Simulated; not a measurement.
# Ba2VN2, r2SCANh: a self-consistent calculation at fixed positions

Program: an electronic-structure code (development build), plane waves with its own PAW datasets. The cell is a known structure type with other elements put in, at an estimated volume. It was generated, and needn't be a real material.

## Input

Lengths are in Å, energies in eV and positions fractional. Keys for the starting density, mixing and convergence are left out.

```yaml
crystal:
  lattice:
    - [0.0, 4.15357726, 0.0]
    - [4.15357726, 0.0, 0.0]
    - [2.07678863, 2.07678863, -6.52998061]
  atoms:
    - { symbol: Ba, position: [0.3443, 0.3443, 0.3114], spin: 0.0 }
    - { symbol: Ba, position: [0.6557, 0.6557, 0.6886], spin: 0.0 }
    - { symbol: V, position: [0.0, 0.0, 0.0], spin: 2.0 }
    - { symbol: "N", position: [0.1411, 0.1411, 0.7178], spin: 0.0 }
    - { symbol: "N", position: [0.8589, 0.8589, 0.2822], spin: 0.0 }
kpoints:
  mp_grid: { grid: [5, 5, 3], shift: [0, 0, 0] }
magnetization:
  spin_polarized: true
scf:
  occupations: { method: fermi_dirac, width: 0.045 }
hamiltonian:
  pseudopotentials: { kind: paw }
  xc: r2scanh
basis:
  ecutwfc: 500
```

## Result

- Free energy: -15617.8485 eV per cell, -3123.5697 eV per atom (its zero depends on the PAW datasets)
- Energy extrapolated to zero smearing: -15617.8467 eV per cell
- Valence electrons: 43
- k-points at the start of the run: 24
- Spin: collinear
- Total spin moment of the cell: about 1.2 μB

Electrons near each atom are the smooth valence density's integral over a sphere (radii in Å: Ba 1.40, V 1.40, N 1.02). The spheres may overlap, only waves up to 11 Å⁻¹ are summed, and the values aren't ionic charges. The spin moments are the program's own, from other spheres that don't overlap.

| Atom | Electrons | Spin moment, μB |
|---|---|---|
| Ba 1 | 7.41 | 0.01 |
| Ba 2 | 7.41 | 0.01 |
| V 3 | 12.62 | 0.89 |
| N 4 | 4.83 | -0.09 |
| N 5 | 4.83 | -0.09 |

Long-wave Fourier components of the smooth valence density, as its integral over the cell times exp(-iG·r), in electrons:

| h k l | d, Å | Re | Im |
|---|---|---|---|
| 0 0 1 | 6.530 | 3.94 | 0.00 |
| 0 1 0 | 3.958 | 9.33 | 0.00 |
| 0 1 1 | 3.958 | 9.33 | 0.00 |
| 1 0 0 | 3.958 | 9.33 | 0.00 |
| 1 0 1 | 3.958 | 9.33 | 0.00 |
| 0 0 2 | 3.265 | -4.11 | 0.00 |
| 0 1 2 | 3.005 | 8.70 | 0.00 |
| 0 1 -1 | 3.005 | 8.70 | 0.00 |
| 1 0 2 | 3.005 | 8.70 | 0.00 |
| 1 0 -1 | 3.005 | 8.70 | 0.00 |
| 1 1 1 | 2.937 | 21.7 | 0.00 |
| 1 -1 0 | 2.937 | 21.7 | 0.00 |
| 1 1 0 | 2.679 | 4.09 | 0.00 |
| 1 1 2 | 2.679 | 4.09 | 0.00 |

A later search on this cell and these settings reached a state 26 meV per atom lower, so the state above isn't the ground state. A hybrid can settle in a wrong state on a partly filled d or f shell, so these values are doubtful.
